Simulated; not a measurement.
# S2Rh2, revPBE with spin-orbit coupling: a self-consistent calculation at fixed positions

Program: an electronic-structure code (development build), plane waves with its own PAW datasets. The cell is a known structure type with other elements put in, then strained and with its atoms displaced. It was generated, and needn't be a real material.

## Input

Lengths are in Å, energies in eV and positions fractional. Keys for the starting density, mixing and convergence are left out.

```yaml
crystal:
  lattice:
    - [1.715025, 2.993473, -0.019813]
    - [-1.835915, 3.063269, -0.09151]
    - [0.108626, -0.097376, 5.373634]
  atoms:
    - { symbol: S, position: [0.345283, 0.315416, 0.185474] }
    - { symbol: S, position: [0.584258, 0.704586, 0.747496] }
    - { symbol: Rh, position: [0.905465, 0.000727, 0.013169], spin: 1, spin_axis: [0.02021, -0.01811, 0.99963] }
    - { symbol: Rh, position: [0.019037, 0.917273, 0.471658], spin: 1, spin_axis: [0.02021, -0.01811, 0.99963] }
kpoints:
  mp_grid: { grid: [6, 6, 4], shift: [0.5, 0.5, 0.0] }
magnetization:
  noncollinear: true
  spin_orbit: true
scf:
  occupations: { method: gaussian, width: 0.1732 }
hamiltonian:
  pseudopotentials: { kind: paw_fr }
  xc: revpbe
basis:
  ecutwfc: 420
```

## Result

- Free energy: -14627.9293 eV per cell, -3656.9823 eV per atom (its zero depends on the PAW datasets)
- Energy extrapolated to zero smearing: -14627.9078 eV per cell
- Valence electrons: 46
- k-points at the start of the run: 144
- Spin: spinor wavefunctions, with every site's spin moment under 0.01 μB

Electrons near each atom are the smooth valence density's integral over a sphere (radii in Å: S 1.32, Rh 1.40). The spheres may overlap, only waves up to 11 Å⁻¹ are summed, and the values aren't ionic charges.

| Atom | Electrons |
|---|---|
| S 1 | 6.26 |
| S 2 | 5.62 |
| Rh 3 | 17.13 |
| Rh 4 | 16.43 |

Long-wave Fourier components of the smooth valence density, as its integral over the cell times exp(-iG·r), in electrons:

| h k l | d, Å | Re | Im |
|---|---|---|---|
| 0 0 1 | 5.368 | 1.87 | -3.40 |
| 0 1 0 | 3.112 | 18.7 | 5.55 |
| 1 1 0 | 3.025 | 16.8 | 9.87 |
| 1 0 0 | 3.010 | 15.8 | 3.91 |
| 0 1 -1 | 2.756 | 4.16 | -3.58 |
| 0 0 2 | 2.684 | 15.2 | 0.17 |
| 1 1 -1 | 2.676 | -5.93 | 4.15 |
| 1 0 1 | 2.643 | -4.18 | 2.80 |
| 0 1 1 | 2.633 | -1.67 | -7.60 |
| 1 0 -1 | 2.608 | 0.34 | 8.80 |
| 1 1 1 | 2.596 | 3.32 | 0.56 |
| 0 1 -2 | 2.088 | 15.3 | 1.75 |
| 1 1 -2 | 2.044 | 11.9 | 5.10 |
| 1 0 2 | 2.019 | 13.3 | 4.83 |

This state isn't known to be the ground state.
